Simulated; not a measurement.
# Ca2Cl2Sb2H2, HSE06: a self-consistent calculation at fixed positions

Program: an electronic-structure code (development build), plane waves with its own PAW datasets. The cell is a known structure type with other elements put in, at an estimated volume. It was generated, and needn't be a real material.

## Input

Lengths are in Å, energies in eV and positions fractional. Keys for the starting density, mixing and convergence are left out.

```yaml
crystal:
  lattice:
    - [4.565046, 0.0, 0.0]
    - [0.0, 4.565046, 0.0]
    - [0.0, 0.0, 8.856908]
  atoms:
    - { symbol: Ca, position: [0.25, 0.25, 0.15473] }
    - { symbol: Ca, position: [0.75, 0.75, 0.84527] }
    - { symbol: Cl, position: [0.75, 0.25, 0.5] }
    - { symbol: Cl, position: [0.25, 0.75, 0.5] }
    - { symbol: Sb, position: [0.25, 0.25, 0.65441] }
    - { symbol: Sb, position: [0.75, 0.75, 0.34559] }
    - { symbol: H, position: [0.75, 0.25, 0.0] }
    - { symbol: H, position: [0.25, 0.75, 0.0] }
kpoints:
  mp_grid: { grid: [3, 3, 1], shift: [0, 0, 0] }
magnetization:
  spin_polarized: false
scf:
  occupations: { method: fermi_dirac }
hamiltonian:
  pseudopotentials: { kind: paw }
  xc: hse06
basis:
  ecutwfc: 420
```

## Result

The hybrid ran on the mesh above. Its free energy and density were then corrected to a 4×4×2 mesh, by adding the change that a PBE run showed between the two meshes.

- Free energy: -18803.4215 eV per cell, -2350.4277 eV per atom (its zero depends on the PAW datasets)
- Valence electrons: 66
- k-points at the start of the run: 3
- Spin: not polarised

Electrons near each atom are the smooth valence density's integral over a sphere (radii in Å: Ca 1.40, Cl 1.28, Sb 1.40, H 0.66). The spheres may overlap, only waves up to 11 Å⁻¹ are summed, and the values aren't ionic charges.

| Atom | Electrons |
|---|---|
| Ca 1 | 8.22 |
| Ca 2 | 8.22 |
| Cl 3 | 6.30 |
| Cl 4 | 6.30 |
| Sb 5 | 13.02 |
| Sb 6 | 13.02 |
| H 7 | 0.59 |
| H 8 | 0.59 |

Long-wave Fourier components of the smooth valence density, as its integral over the cell times exp(-iG·r), in electrons:

| h k l | d, Å | Re | Im |
|---|---|---|---|
| 0 0 1 | 8.857 | -16.4 | 0.00 |
| 0 0 2 | 4.428 | -1.60 | 0.00 |
| 0 1 1 | 4.058 | 6.77 | 0.00 |
| 0 1 -1 | 4.058 | -6.77 | 0.00 |
| 1 0 1 | 4.058 | 6.77 | 0.00 |
| 1 0 -1 | 4.058 | -6.77 | 0.00 |
| 1 1 0 | 3.228 | -21.0 | 0.00 |
| 1 -1 0 | 3.228 | 21.0 | 0.00 |
| 0 1 2 | 3.179 | -28.0 | 0.00 |
| 0 1 -2 | 3.179 | 28.0 | 0.00 |
| 1 0 2 | 3.179 | -28.0 | 0.00 |
| 1 0 -2 | 3.179 | 28.0 | 0.00 |
| 1 1 1 | 3.033 | -1.70 | 0.00 |
| 1 1 -1 | 3.033 | -1.70 | 0.00 |

This state isn't known to be the ground state.
